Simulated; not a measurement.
# N2Fe2Cr2, a composed functional: a self-consistent calculation at fixed positions

Program: an electronic-structure code (development build), plane waves with its own PAW datasets. The cell is a known structure type with other elements put in, at an estimated volume. It was generated, and needn't be a real material.

## Input

Lengths are in Å, energies in eV and positions fractional. Keys for the starting density, mixing and convergence are left out.

```yaml
crystal:
  lattice:
    - [2.93034129, 0.0, 0.0]
    - [0.0, 2.93034129, 0.0]
    - [0.0, 0.0, 7.13142878]
  atoms:
    - { symbol: "N", position: [0.0, 0.5, 0.35] }
    - { symbol: "N", position: [0.5, 0.0, 0.65] }
    - { symbol: Fe, position: [0.0, 0.5, 0.669], spin: 4.0 }
    - { symbol: Fe, position: [0.5, 0.0, 0.331], spin: -4.0 }
    - { symbol: Cr, position: [0.0, 0.5, 0.088], spin: 3.0 }
    - { symbol: Cr, position: [0.5, 0.0, 0.912], spin: -3.0 }
kpoints:
  mp_grid: { grid: [6, 6, 3], shift: [0, 0, 0] }
magnetization:
  spin_polarized: true
scf:
  occupations: { method: fermi_dirac }
hamiltonian:
  pseudopotentials: { kind: paw }
  xc: { exchange: pbesol, correlation: pbesol, exx: { coeff: 0.42 } }
basis:
  ecutwfc: 420
```

## Result

- Free energy: -16411.1891 eV per cell, -2735.1982 eV per atom (its zero depends on the PAW datasets)
- Energy extrapolated to zero smearing: -16411.1891 eV per cell
- Valence electrons: 70
- k-points at the start of the run: 20
- Spin: collinear
- Total spin moment of the cell: about 0.0 μB

Electrons near each atom are the smooth valence density's integral over a sphere (radii in Å: N 1.02, Fe 1.40, Cr 1.40). The spheres may overlap, only waves up to 11 Å⁻¹ are summed, and the values aren't ionic charges. The spin moments are the program's own, from other spheres that don't overlap.

| Atom | Electrons | Spin moment, μB |
|---|---|---|
| N 1 | 5.13 | -0.24 |
| N 2 | 5.13 | 0.24 |
| Fe 3 | 15.74 | 3.93 |
| Fe 4 | 15.74 | -3.93 |
| Cr 5 | 14.16 | 2.32 |
| Cr 6 | 14.16 | -2.32 |

Long-wave Fourier components of the smooth valence density, as its integral over the cell times exp(-iG·r), in electrons:

| h k l | d, Å | Re | Im |
|---|---|---|---|
| 0 0 1 | 7.131 | 2.01 | 0.00 |
| 0 0 2 | 3.566 | -5.83 | 0.00 |
| 0 1 1 | 2.710 | 0.00 | -4.17 |
| 0 1 -1 | 2.710 | 0.00 | 4.17 |
| 1 0 1 | 2.710 | 0.00 | 4.17 |
| 1 0 -1 | 2.710 | 0.00 | -4.17 |
| 0 0 3 | 2.377 | 23.1 | 0.00 |
| 0 1 2 | 2.264 | 0.00 | 24.1 |
| 0 1 -2 | 2.264 | 0.00 | -24.1 |
| 1 0 2 | 2.264 | 0.00 | -24.1 |
| 1 0 -2 | 2.264 | 0.00 | 24.1 |
| 1 1 0 | 2.072 | -35.3 | 0.00 |
| 1 -1 0 | 2.072 | -35.3 | 0.00 |
| 1 1 1 | 1.990 | -0.67 | 0.00 |

This state isn't known to be the ground state.
